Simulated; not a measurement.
# S2K2O2, PBE: a self-consistent calculation at fixed positions

Program: an electronic-structure code (development build), plane waves with its own PAW datasets. The cell is a known structure type with other elements put in, then strained and with its atoms displaced. It was generated, and needn't be a real material.

## Input

Lengths are in Å, energies in eV and positions fractional. Keys for the starting density, mixing and convergence are left out.

```yaml
crystal:
  lattice:
    - [3.985967, -0.009658, -0.006686]
    - [-2.001348, 3.482591, 0.000255]
    - [-0.015259, -0.008137, 9.049597]
  atoms:
    - { symbol: S, position: [0.310036, 0.655496, 0.259943] }
    - { symbol: S, position: [0.674176, 0.309137, 0.749865] }
    - { symbol: K, position: [0.989741, 0.003398, 0.001524] }
    - { symbol: K, position: [0.029454, 0.033272, 0.497172] }
    - { symbol: O, position: [0.365712, 0.709114, 0.749126] }
    - { symbol: O, position: [0.683785, 0.337458, 0.246357] }
kpoints:
  mp_grid: { grid: [5, 5, 2], shift: [0.0, 0.5, 0.0] }
magnetization:
  spin_polarized: false
scf:
  occupations: { method: fermi_dirac }
  lower_state_search: "off"
hamiltonian:
  pseudopotentials: { kind: paw }
  xc: pbe
basis:
  ecutwfc: 420
```

## Result

- Free energy: -6011.4202 eV per cell, -1001.9034 eV per atom (its zero depends on the PAW datasets)
- Energy extrapolated to zero smearing: -6011.3525 eV per cell
- Valence electrons: 42
- k-points at the start of the run: 26
- Spin: not polarised

Electrons near each atom are the smooth valence density's integral over a sphere (radii in Å: S 1.32, K 1.40, O 0.95). The spheres may overlap, only waves up to 11 Å⁻¹ are summed, and the values aren't ionic charges.

| Atom | Electrons |
|---|---|
| S 1 | 5.00 |
| S 2 | 5.02 |
| K 3 | 7.83 |
| K 4 | 7.85 |
| O 5 | 5.35 |
| O 6 | 5.34 |

Long-wave Fourier components of the smooth valence density, as its integral over the cell times exp(-iG·r), in electrons:

| h k l | d, Å | Re | Im |
|---|---|---|---|
| 0 0 1 | 9.050 | -0.25 | -0.21 |
| 0 0 2 | 4.525 | -5.40 | 0.31 |
| 0 1 0 | 3.478 | 4.48 | -1.14 |
| 1 -1 0 | 3.466 | 1.98 | 0.93 |
| 1 0 0 | 3.451 | 3.40 | -0.06 |
| 0 1 -1 | 3.248 | 3.44 | -0.90 |
| 0 1 1 | 3.244 | -3.10 | 2.37 |
| 1 -1 -1 | 3.239 | 3.14 | 0.41 |
| 1 -1 1 | 3.234 | -3.06 | -0.28 |
| 1 0 -1 | 3.229 | -2.23 | 3.24 |
| 1 0 1 | 3.220 | 2.49 | 0.06 |
| 0 0 3 | 3.017 | 0.21 | -0.47 |
| 0 1 -2 | 2.760 | 14.7 | -1.29 |
| 0 1 2 | 2.755 | 14.1 | -1.23 |

This state isn't known to be the ground state.
